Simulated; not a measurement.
# H2Br2, r2SCAN: a self-consistent calculation at fixed positions

Program: an electronic-structure code (development build), plane waves with its own PAW datasets. The cell is a known structure type with other elements put in, at an estimated volume, with no exact symmetry. It was generated, and needn't be a real material.

## Input

Lengths are in Å, energies in eV and positions fractional. Keys for the starting density, mixing and convergence are left out.

```yaml
crystal:
  lattice:
    - [-2.80105033, 0.02555263, 2.83383413]
    - [2.9916105, -0.08406727, 3.02439531]
    - [-0.10961888, 5.695235, -0.05851464]
  atoms:
    - { symbol: H, position: [0.980265, 0.983437, 0.026606] }
    - { symbol: H, position: [0.519983, 0.51775, 0.516382] }
    - { symbol: Br, position: [0.970067, 0.987511, 0.517062] }
    - { symbol: Br, position: [0.47745, 0.504403, 0.005697] }
kpoints:
  mp_grid: { grid: [5, 4, 3], shift: [0.0, 0.0, 0.0] }
magnetization:
  spin_polarized: false
scf:
  occupations: { method: methfessel_paxton, width: 0.0713 }
  lower_state_search: "off"
hamiltonian:
  pseudopotentials: { kind: paw }
  xc: r2scan
basis:
  ecutwfc: 500
```

## Result

- Free energy: -5612.4353 eV per cell, -1403.1088 eV per atom (its zero depends on the PAW datasets)
- Energy extrapolated to zero smearing: -5612.4354 eV per cell
- Valence electrons: 16
- k-points at the start of the run: 31
- Spin: not polarised

Electrons near each atom are the smooth valence density's integral over a sphere (radii in Å: H 0.66, Br 1.40). The spheres may overlap, only waves up to 11 Å⁻¹ are summed, and the values aren't ionic charges.

| Atom | Electrons |
|---|---|
| H 1 | 0.31 |
| H 2 | 0.31 |
| Br 3 | 5.79 |
| Br 4 | 5.80 |

Long-wave Fourier components of the smooth valence density, as its integral over the cell times exp(-iG·r), in electrons:

| h k l | d, Å | Re | Im |
|---|---|---|---|
| 0 0 1 | 5.691 | 0.04 | 0.34 |
| 0 1 0 | 4.251 | -0.01 | 0.64 |
| 1 0 0 | 3.984 | -0.04 | 0.36 |
| 0 1 -1 | 3.474 | -6.02 | -0.54 |
| 0 1 1 | 3.341 | -5.71 | 0.15 |
| 1 0 1 | 3.284 | -5.53 | -0.79 |
| 1 0 -1 | 3.244 | -5.27 | -1.38 |
| 1 1 0 | 2.924 | 5.99 | 0.97 |
| 1 -1 0 | 2.890 | 5.92 | 0.70 |
| 0 0 2 | 2.846 | 5.70 | -0.94 |
| 1 1 -1 | 2.620 | 0.08 | -0.24 |
| 1 -1 1 | 2.616 | -0.01 | 0.26 |
| 1 1 1 | 2.582 | 0.03 | 0.01 |
| 1 -1 -1 | 2.539 | 0.02 | 0.01 |

This state isn't known to be the ground state.
